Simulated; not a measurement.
# Ir2Cl10, PBE: a self-consistent calculation at fixed positions

Program: an electronic-structure code (development build), plane waves with its own PAW datasets. The cell is a known structure type with other elements put in, then strained and with its atoms displaced. It was generated, and needn't be a real material.

## Input

Lengths are in Å, energies in eV and positions fractional. Keys for the starting density, mixing and convergence are left out.

```yaml
crystal:
  lattice:
    - [5.335255, 0.112964, -0.16567]
    - [0.159682, 8.150445, 0.084606]
    - [-0.621463, 0.099379, 8.84563]
  atoms:
    - { symbol: Ir, position: [0.564851, 0.077932, 0.622399] }
    - { symbol: Ir, position: [0.57924, 0.912071, 0.121782] }
    - { symbol: Cl, position: [0.46477, 0.719877, 0.790465] }
    - { symbol: Cl, position: [0.466088, 0.277011, 0.286522] }
    - { symbol: Cl, position: [0.088763, 0.476743, 0.137808] }
    - { symbol: Cl, position: [0.169801, 0.926452, 0.849776] }
    - { symbol: Cl, position: [0.820119, 0.583808, 0.016787] }
    - { symbol: Cl, position: [0.09258, 0.522388, 0.638651] }
    - { symbol: Cl, position: [0.819755, 0.418926, 0.511904] }
    - { symbol: Cl, position: [0.166727, 0.071356, 0.349119] }
    - { symbol: Cl, position: [0.8833, 0.877949, 0.406642] }
    - { symbol: Cl, position: [0.884884, 0.11915, 0.908047] }
kpoints:
  mp_grid: { grid: [4, 3, 2], shift: [0.5, 0.0, 0.0] }
magnetization:
  spin_polarized: false
scf:
  occupations: { method: fermi_dirac }
  lower_state_search: "off"
hamiltonian:
  pseudopotentials: { kind: paw }
  xc: pbe
basis:
  ecutwfc: 420
```

## Result

- Free energy: -34653.9835 eV per cell, -2887.8320 eV per atom (its zero depends on the PAW datasets)
- Energy extrapolated to zero smearing: -34653.6095 eV per cell
- Valence electrons: 104
- k-points at the start of the run: 12
- Spin: not polarised

Electrons near each atom are the smooth valence density's integral over a sphere (radii in Å: Ir 1.40, Cl 1.28). The spheres may overlap, only waves up to 11 Å⁻¹ are summed, and the values aren't ionic charges.

| Atom | Electrons |
|---|---|
| Ir 1 | 15.25 |
| Ir 2 | 15.26 |
| Cl 3 | 6.08 |
| Cl 4 | 6.05 |
| Cl 5 | 6.41 |
| Cl 6 | 6.07 |
| Cl 7 | 6.40 |
| Cl 8 | 6.26 |
| Cl 9 | 6.25 |
| Cl 10 | 6.02 |
| Cl 11 | 6.02 |
| Cl 12 | 6.06 |

Long-wave Fourier components of the smooth valence density, as its integral over the cell times exp(-iG·r), in electrons:

| h k l | d, Å | Re | Im |
|---|---|---|---|
| 0 0 1 | 8.820 | 0.22 | -0.24 |
| 0 1 0 | 8.143 | 21.7 | 1.04 |
| 0 1 1 | 6.057 | -1.86 | 14.5 |
| 0 1 -1 | 5.912 | 1.41 | 13.8 |
| 1 0 0 | 5.307 | -8.36 | 11.7 |
| 1 0 -1 | 4.766 | -0.78 | 1.29 |
| 1 1 0 | 4.536 | -21.8 | 4.56 |
| 0 0 2 | 4.410 | 1.00 | -14.3 |
| 1 -1 0 | 4.362 | -19.7 | 5.20 |
| 1 0 1 | 4.356 | 1.32 | 0.20 |
| 1 1 -1 | 4.159 | -3.67 | -22.9 |
| 0 2 0 | 4.072 | 23.6 | 0.67 |
| 1 -1 -1 | 4.069 | 4.20 | 24.6 |
| 1 1 1 | 3.918 | -0.22 | 0.18 |

This state isn't known to be the ground state.
